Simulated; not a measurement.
# Ge4Au4Mg2, r2SCAN: a self-consistent calculation at fixed positions

Program: an electronic-structure code (development build), plane waves with its own PAW datasets. The cell is a known structure type with other elements put in, at an estimated volume. It was generated, and needn't be a real material.

## Input

Lengths are in Å, energies in eV and positions fractional. Keys for the starting density, mixing and convergence are left out.

```yaml
crystal:
  lattice:
    - [6.946431, 0.0, 0.0]
    - [0.0, 6.946431, 0.0]
    - [0.0, 0.0, 4.094193]
  atoms:
    - { symbol: Ge, position: [0.38016, 0.88016, 0.0] }
    - { symbol: Ge, position: [0.11984, 0.38016, 0.0] }
    - { symbol: Ge, position: [0.61984, 0.11984, 0.0] }
    - { symbol: Ge, position: [0.88016, 0.61984, 0.0] }
    - { symbol: Au, position: [0.17852, 0.67852, 0.5] }
    - { symbol: Au, position: [0.32148, 0.17852, 0.5] }
    - { symbol: Au, position: [0.82148, 0.32148, 0.5] }
    - { symbol: Au, position: [0.67852, 0.82148, 0.5] }
    - { symbol: Mg, position: [0.0, 0.0, 0.0] }
    - { symbol: Mg, position: [0.5, 0.5, 0.0] }
kpoints:
  mp_grid: { grid: [3, 3, 5], shift: [0.5, 0.5, 0.0] }
magnetization:
  spin_polarized: false
scf:
  occupations: { method: gaussian, width: 0.2109 }
  lower_state_search: "off"
hamiltonian:
  pseudopotentials: { kind: paw }
  xc: r2scan
basis:
  ecutwfc: 500
```

## Result

- Free energy: -73716.8478 eV per cell, -7371.6848 eV per atom (its zero depends on the PAW datasets)
- Energy extrapolated to zero smearing: -73716.8068 eV per cell
- Valence electrons: 152
- k-points at the start of the run: 9
- Spin: not polarised

Electrons near each atom are the smooth valence density's integral over a sphere (radii in Å: Ge 1.40, Au 1.40, Mg 1.40). The spheres may overlap, only waves up to 11 Å⁻¹ are summed, and the values aren't ionic charges.

| Atom | Electrons |
|---|---|
| Ge 1 | 12.91 |
| Ge 2 | 12.91 |
| Ge 3 | 12.91 |
| Ge 4 | 12.91 |
| Au 5 | 17.78 |
| Au 6 | 17.78 |
| Au 7 | 17.78 |
| Au 8 | 17.78 |
| Mg 9 | 8.83 |
| Mg 10 | 8.83 |

Long-wave Fourier components of the smooth valence density, as its integral over the cell times exp(-iG·r), in electrons:

| h k l | d, Å | Re | Im |
|---|---|---|---|
| 1 1 0 | 4.912 | -20.3 | 0.00 |
| 1 -1 0 | 4.912 | -20.3 | 0.00 |
| 0 0 1 | 4.094 | 2.66 | 0.00 |
| 0 2 0 | 3.473 | -15.3 | 0.00 |
| 2 0 0 | 3.473 | -15.3 | 0.00 |
| 1 1 1 | 3.145 | 2.47 | 0.00 |
| 1 1 -1 | 3.145 | 2.47 | 0.00 |
| 1 -1 1 | 3.145 | 2.47 | 0.00 |
| 1 -1 -1 | 3.145 | 2.47 | 0.00 |
| 1 2 0 | 3.107 | -7.23 | 0.00 |
| 1 -2 0 | 3.107 | 7.23 | 0.00 |
| 2 1 0 | 3.107 | 7.23 | 0.00 |
| 2 -1 0 | 3.107 | -7.23 | 0.00 |
| 0 2 1 | 2.649 | 41.5 | 0.00 |

This state isn't known to be the ground state.
